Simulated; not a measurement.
# Ca15S16, PBE: a self-consistent calculation at fixed positions

Program: an electronic-structure code (development build), plane waves with its own PAW datasets. The cell is a crystal's, with a point defect. It was generated, and needn't be a real material.

## Input

Lengths are in Å, energies in eV and positions fractional. Keys for the starting density, mixing and convergence are left out.

```yaml
crystal:
  lattice:
    - [-5.63429522, 5.63429522, 5.63429522]
    - [5.63429522, -5.63429522, 5.63429522]
    - [5.63429522, 5.63429522, -5.63429522]
  atoms:
    - { symbol: Ca, position: [0.0, 0.25, 0.75] }
    - { symbol: Ca, position: [0.0, 0.5, 0.5] }
    - { symbol: Ca, position: [0.0, 0.75, 0.25] }
    - { symbol: Ca, position: [0.25, 0.0, 0.75] }
    - { symbol: Ca, position: [0.25, 0.25, 0.5] }
    - { symbol: Ca, position: [0.25, 0.5, 0.25] }
    - { symbol: Ca, position: [0.25, 0.75, 0.0] }
    - { symbol: Ca, position: [0.5, 0.0, 0.5] }
    - { symbol: Ca, position: [0.5, 0.25, 0.25] }
    - { symbol: Ca, position: [0.5, 0.5, 0.0] }
    - { symbol: Ca, position: [0.5, 0.75, 0.75] }
    - { symbol: Ca, position: [0.75, 0.0, 0.25] }
    - { symbol: Ca, position: [0.75, 0.25, 0.0] }
    - { symbol: Ca, position: [0.75, 0.5, 0.75] }
    - { symbol: Ca, position: [0.75, 0.75, 0.5] }
    - { symbol: S, position: [0.5, 0.5, 0.5] }
    - { symbol: S, position: [0.5, 0.75, 0.25] }
    - { symbol: S, position: [0.5, 0.0, 0.0] }
    - { symbol: S, position: [0.5, 0.25, 0.75] }
    - { symbol: S, position: [0.75, 0.5, 0.25] }
    - { symbol: S, position: [0.75, 0.75, 0.0], spin: 1.0 }
    - { symbol: S, position: [0.75, 0.0, 0.75], spin: 1.0 }
    - { symbol: S, position: [0.75, 0.25, 0.5] }
    - { symbol: S, position: [0.0, 0.5, 0.0] }
    - { symbol: S, position: [0.0, 0.75, 0.75], spin: 1.0 }
    - { symbol: S, position: [0.0, 0.0, 0.5] }
    - { symbol: S, position: [0.0, 0.25, 0.25], spin: 1.0 }
    - { symbol: S, position: [0.25, 0.5, 0.75] }
    - { symbol: S, position: [0.25, 0.75, 0.5] }
    - { symbol: S, position: [0.25, 0.0, 0.25], spin: 1.0 }
    - { symbol: S, position: [0.25, 0.25, 0.0], spin: 1.0 }
kpoints:
  mp_grid: { grid: [3, 3, 3], shift: [0.0, 0.0, 0.0] }
magnetization:
  spin_polarized: true
scf:
  occupations: { method: fermi_dirac }
hamiltonian:
  pseudopotentials: { kind: paw }
  xc: pbe
basis:
  ecutwfc: 420
total_charge: -1
```

## Result

- Free energy: -41742.1636 eV per cell, -1346.5214 eV per atom (its zero depends on the PAW datasets)
- Energy extrapolated to zero smearing: -41742.0393 eV per cell
- Valence electrons: 247
- k-points at the start of the run: 4
- Spin: collinear, with every site's spin moment under 0.01 μB

Electrons near each atom are the smooth valence density's integral over a sphere (radii in Å: Ca 1.40, S 1.32). The spheres may overlap, only waves up to 11 Å⁻¹ are summed, and the values aren't ionic charges.

| Atom | Electrons |
|---|---|
| Ca 1 | 8.50 |
| Ca 2 | 8.52 |
| Ca 3 | 8.50 |
| Ca 4 | 8.50 |
| Ca 5 | 8.50 |
| Ca 6 | 8.50 |
| Ca 7 | 8.50 |
| Ca 8 | 8.52 |
| Ca 9 | 8.50 |
| Ca 10 | 8.52 |
| Ca 11 | 8.50 |
| Ca 12 | 8.50 |
| Ca 13 | 8.50 |
| Ca 14 | 8.50 |
| Ca 15 | 8.50 |
| S 16 | 5.43 |
| S 17 | 5.43 |
| S 18 | 5.43 |
| S 19 | 5.43 |
| S 20 | 5.43 |
| S 21 | 5.35 |
| S 22 | 5.35 |
| S 23 | 5.43 |
| S 24 | 5.43 |
| S 25 | 5.35 |
| S 26 | 5.43 |
| S 27 | 5.35 |
| S 28 | 5.43 |
| S 29 | 5.43 |
| S 30 | 5.35 |
| S 31 | 5.35 |

Long-wave Fourier components of the smooth valence density, as its integral over the cell times exp(-iG·r), in electrons:

| h k l | d, Å | Re | Im |
|---|---|---|---|
| 0 0 1 | 7.968 | -8.80 | 0.00 |
| 0 1 0 | 7.968 | -8.80 | 0.00 |
| 0 1 -1 | 7.968 | -8.80 | 0.00 |
| 1 0 0 | 7.968 | -8.80 | 0.00 |
| 1 0 -1 | 7.968 | -8.80 | 0.00 |
| 1 -1 0 | 7.968 | -8.80 | 0.00 |
| 1 1 -1 | 5.634 | -7.88 | 0.00 |
| 1 -1 1 | 5.634 | -7.88 | 0.00 |
| 1 -1 -1 | 5.634 | -7.88 | 0.00 |
| 0 1 1 | 4.600 | -7.42 | 0.00 |
| 0 1 -2 | 4.600 | -7.42 | 0.00 |
| 0 2 -1 | 4.600 | -7.42 | 0.00 |
| 1 0 1 | 4.600 | -7.42 | 0.00 |
| 1 0 -2 | 4.600 | -7.42 | 0.00 |

This state isn't known to be the ground state.
